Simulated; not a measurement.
# CrSe, a composed functional: a self-consistent calculation at fixed positions

Program: an electronic-structure code (development build), plane waves with its own PAW datasets. The cell is a known structure type with other elements put in, at an estimated volume. It was generated, and needn't be a real material.

## Input

Lengths are in Å, energies in eV and positions fractional. Keys for the starting density, mixing and convergence are left out.

```yaml
crystal:
  lattice:
    - [0.0, 2.663226, 2.663226]
    - [2.663226, 0.0, 2.663226]
    - [2.663226, 2.663226, 0.0]
  atoms:
    - { symbol: Cr, position: [0.0, 0.0, 0.0] }
    - { symbol: Se, position: [0.5, 0.5, 0.5] }
kpoints:
  mp_grid: { grid: [4, 4, 4], shift: [0, 0, 0] }
magnetization:
  spin_polarized: false
scf:
  occupations: { method: fermi_dirac }
hamiltonian:
  pseudopotentials: { kind: paw }
  xc: { preset: r2scan0, exx: 0.296 }
basis:
  ecutwfc: 500
```

## Result

The hybrid ran on the mesh above. Its free energy and density were then corrected to a 6×6×6 mesh, by adding the change that an r2SCAN run showed between the two meshes.

- Free energy: -8854.7962 eV per cell, -4427.3981 eV per atom (its zero depends on the PAW datasets)
- Valence electrons: 30
- k-points at the start of the run: 8
- Spin: not polarised

Electrons near each atom are the smooth valence density's integral over a sphere (radii in Å: Cr 1.40, Se 1.40). The spheres may overlap, only waves up to 11 Å⁻¹ are summed, and the values aren't ionic charges.

| Atom | Electrons |
|---|---|
| Cr 1 | 12.97 |
| Se 2 | 15.21 |

Long-wave Fourier components of the smooth valence density, as the integral over the cell of the density times exp(-iG·r), in electrons:

| h k l | d, Å | Re | Im |
|---|---|---|---|
| 0 0 1 | 3.075 | -1.60 | 0.00 |
| 0 1 0 | 3.075 | -1.60 | 0.00 |
| 1 0 0 | 3.075 | -1.60 | 0.00 |
| 1 1 1 | 3.075 | -1.60 | 0.00 |
| 0 1 1 | 2.663 | 18.5 | 0.00 |
| 1 0 1 | 2.663 | 18.5 | 0.00 |
| 1 1 0 | 2.663 | 18.5 | 0.00 |
| 0 1 -1 | 1.883 | 13.5 | 0.00 |
| 1 0 -1 | 1.883 | 13.5 | 0.00 |
| 1 1 2 | 1.883 | 13.5 | 0.00 |
| 1 2 1 | 1.883 | 13.5 | 0.00 |
| 1 -1 0 | 1.883 | 13.5 | 0.00 |
| 2 1 1 | 1.883 | 13.5 | 0.00 |
| 0 1 2 | 1.606 | -1.05 | 0.00 |

This state isn't known to be the ground state. Spin polarisation was switched off, and a magnetic state may lie much lower.
